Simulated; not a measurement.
# Fe2O4H2, PBEsol +U: a self-consistent calculation at fixed positions

Program: an electronic-structure code (development build), plane waves with its own PAW datasets. The cell is a known structure type with other elements put in, at an estimated volume. It was generated, and needn't be a real material.

## Input

Lengths are in Å, energies in eV and positions fractional. Keys for the starting density, mixing and convergence are left out.

```yaml
crystal:
  lattice:
    - [1.42690808, 2.47147759, 0.0]
    - [4.28072226, -2.47147759, 0.0]
    - [-1.42690709, 0.82382255, 4.38765798]
  atoms:
    - { symbol: Fe, position: [0.0, 0.0, 0.0], spin: 4.0 }
    - { symbol: Fe, position: [0.5, 0.5, 0.0], spin: 4.0 }
    - { symbol: O, position: [0.0, 0.4051, 0.2153] }
    - { symbol: O, position: [0.5, 0.9051, 0.2153] }
    - { symbol: O, position: [0.0, 0.5949, 0.7847] }
    - { symbol: O, position: [0.5, 0.0949, 0.7847] }
    - { symbol: H, position: [0.0, 0.5, 0.5] }
    - { symbol: H, position: [0.5, 0.0, 0.5] }
  symmetry: { detect: false, time_reversal: true }
kpoints:
  mp_grid: { grid: [6, 4, 4], shift: [0.0, 0.0, 0.5] }
magnetization:
  spin_polarized: true
scf:
  occupations: { method: fermi_dirac }
  lower_state_search: "off"
hamiltonian:
  pseudopotentials: { kind: paw }
  xc: pbesol
  hubbard:
    projectors: all-electron-ortho-atomic
    sites: [{ species: Fe, l: d, u: 4.25, j: 0.78 }]
basis:
  ecutwfc: 420
```

## Result

- Free energy: -11167.8780 eV per cell, -1395.9847 eV per atom (its zero depends on the PAW datasets)
- Energy extrapolated to zero smearing: -11167.8780 eV per cell
- Valence electrons: 58
- k-points at the start of the run: 48
- Spin: collinear
- Total spin moment of the cell: about 0.0 μB

Electrons near each atom are the smooth valence density's integral over a sphere (radii in Å: Fe 1.40, O 0.95, H 0.66). The spheres may overlap, only waves up to 11 Å⁻¹ are summed, and the values aren't ionic charges. The spin moments are the program's own, from other spheres that don't overlap.

| Atom | Electrons | Spin moment, μB |
|---|---|---|
| Fe 1 | 17.15 | 0.92 |
| Fe 2 | 17.15 | -0.92 |
| O 3 | 5.82 | 0.01 |
| O 4 | 5.82 | -0.01 |
| O 5 | 5.82 | 0.01 |
| O 6 | 5.82 | -0.01 |
| H 7 | 0.74 | 0.00 |
| H 8 | 0.74 | 0.00 |

Long-wave Fourier components of the smooth valence density, as the integral over the cell of the density times exp(-iG·r), in electrons:

| h k l | d, Å | Re | Im |
|---|---|---|---|
| 0 0 1 | 4.388 | 29.8 | 0.00 |
| 1 -1 0 | 2.429 | 6.42 | 0.00 |
| 1 1 0 | 2.429 | 6.42 | 0.00 |
| 0 2 -1 | 2.429 | 6.40 | 0.00 |
| 1 1 -1 | 2.314 | 25.1 | 0.00 |
| 0 2 0 | 2.314 | 25.1 | 0.00 |
| 1 -1 1 | 2.314 | 25.1 | 0.00 |
| 0 0 2 | 2.194 | 6.67 | 0.00 |
| 1 -1 -1 | 1.976 | 8.67 | 0.00 |
| 1 1 1 | 1.976 | 8.67 | 0.00 |
| 0 2 -2 | 1.976 | 8.65 | 0.00 |
| 1 1 -2 | 1.802 | 24.7 | 0.00 |
| 0 2 1 | 1.802 | 24.6 | 0.00 |
| 1 -1 2 | 1.802 | 24.7 | 0.00 |

This state isn't known to be the ground state.
